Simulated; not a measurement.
# W4Al4B4, PBE: a self-consistent calculation at fixed positions

Program: an electronic-structure code (development build), plane waves with its own PAW datasets. The cell is a slab in vacuum. It was generated, and needn't be a real material.

## Input

Lengths are in Å, energies in eV and positions fractional. Keys for the starting density, mixing and convergence are left out.

```yaml
crystal:
  lattice:
    - [3.123655, 0.0, 0.0]
    - [-0.12493, 3.188086, 0.0]
    - [0.0, 0.0, 27.050839]
  atoms:
    - { symbol: W, position: [0.678082, 0.161444, 0.125522] }
    - { symbol: W, position: [0.692985, 0.550447, 0.386707] }
    - { symbol: W, position: [0.242443, 0.16086, 0.024286] }
    - { symbol: W, position: [0.184769, 0.521183, 0.287649] }
    - { symbol: Al, position: [0.232136, 0.569307, 0.174617] }
    - { symbol: Al, position: [0.182881, 0.975853, 0.437996] }
    - { symbol: Al, position: [0.706998, 0.055813, 0.232163] }
    - { symbol: Al, position: [0.671446, 0.483522, 0.492322] }
    - { symbol: B, position: [0.224607, 0.598201, 0.094556] }
    - { symbol: B, position: [0.225911, 0.037464, 0.352621] }
    - { symbol: B, position: [0.747815, 0.60827, 0.053883] }
    - { symbol: B, position: [0.756556, 0.072073, 0.322121] }
kpoints:
  mp_grid: { grid: [6, 6, 1], shift: [0.5, 0.0, 0.0] }
magnetization:
  spin_polarized: false
scf:
  occupations: { method: fermi_dirac }
  lower_state_search: "off"
hamiltonian:
  pseudopotentials: { kind: paw }
  xc: pbe
basis:
  ecutwfc: 420
```

## Result

- Free energy: -44310.4827 eV per cell, -3692.5402 eV per atom (its zero depends on the PAW datasets)
- Energy extrapolated to zero smearing: -44310.3916 eV per cell
- Valence electrons: 80
- k-points at the start of the run: 18
- Spin: not polarised

Electrons near each atom are the smooth valence density's integral over a sphere (radii in Å: W 1.40, Al 1.40, B 1.15). The spheres may overlap, only waves up to 11 Å⁻¹ are summed, and the values aren't ionic charges.

| Atom | Electrons |
|---|---|
| W 1 | 12.84 |
| W 2 | 12.79 |
| W 3 | 12.32 |
| W 4 | 12.72 |
| Al 5 | 2.86 |
| Al 6 | 2.70 |
| Al 7 | 2.54 |
| Al 8 | 2.01 |
| B 9 | 3.24 |
| B 10 | 3.36 |
| B 11 | 3.10 |
| B 12 | 3.39 |

Long-wave Fourier components of the smooth valence density, as its integral over the cell times exp(-iG·r), in electrons:

| h k l | d, Å | Re | Im |
|---|---|---|---|
| 0 0 1 | 27.051 | 7.93 | -49.0 |
| 0 0 2 | 13.525 | 3.88 | 1.86 |
| 0 0 3 | 9.017 | 17.0 | -21.2 |
| 0 0 4 | 6.763 | -7.41 | -15.5 |
| 0 0 5 | 5.410 | -2.84 | -0.72 |
| 0 0 6 | 4.508 | 1.67 | 1.56 |
| 0 0 7 | 3.864 | 13.3 | 3.25 |
| 0 0 8 | 3.381 | 13.0 | -17.2 |
| 0 1 0 | 3.188 | -6.66 | -8.89 |
| 0 1 1 | 3.166 | 7.19 | -3.76 |
| 0 1 -1 | 3.166 | 13.7 | -18.4 |
| 1 0 0 | 3.121 | -2.25 | -0.50 |
| 0 1 2 | 3.103 | -2.57 | -15.9 |
| 0 1 -2 | 3.103 | 15.7 | 6.15 |

This state isn't known to be the ground state.
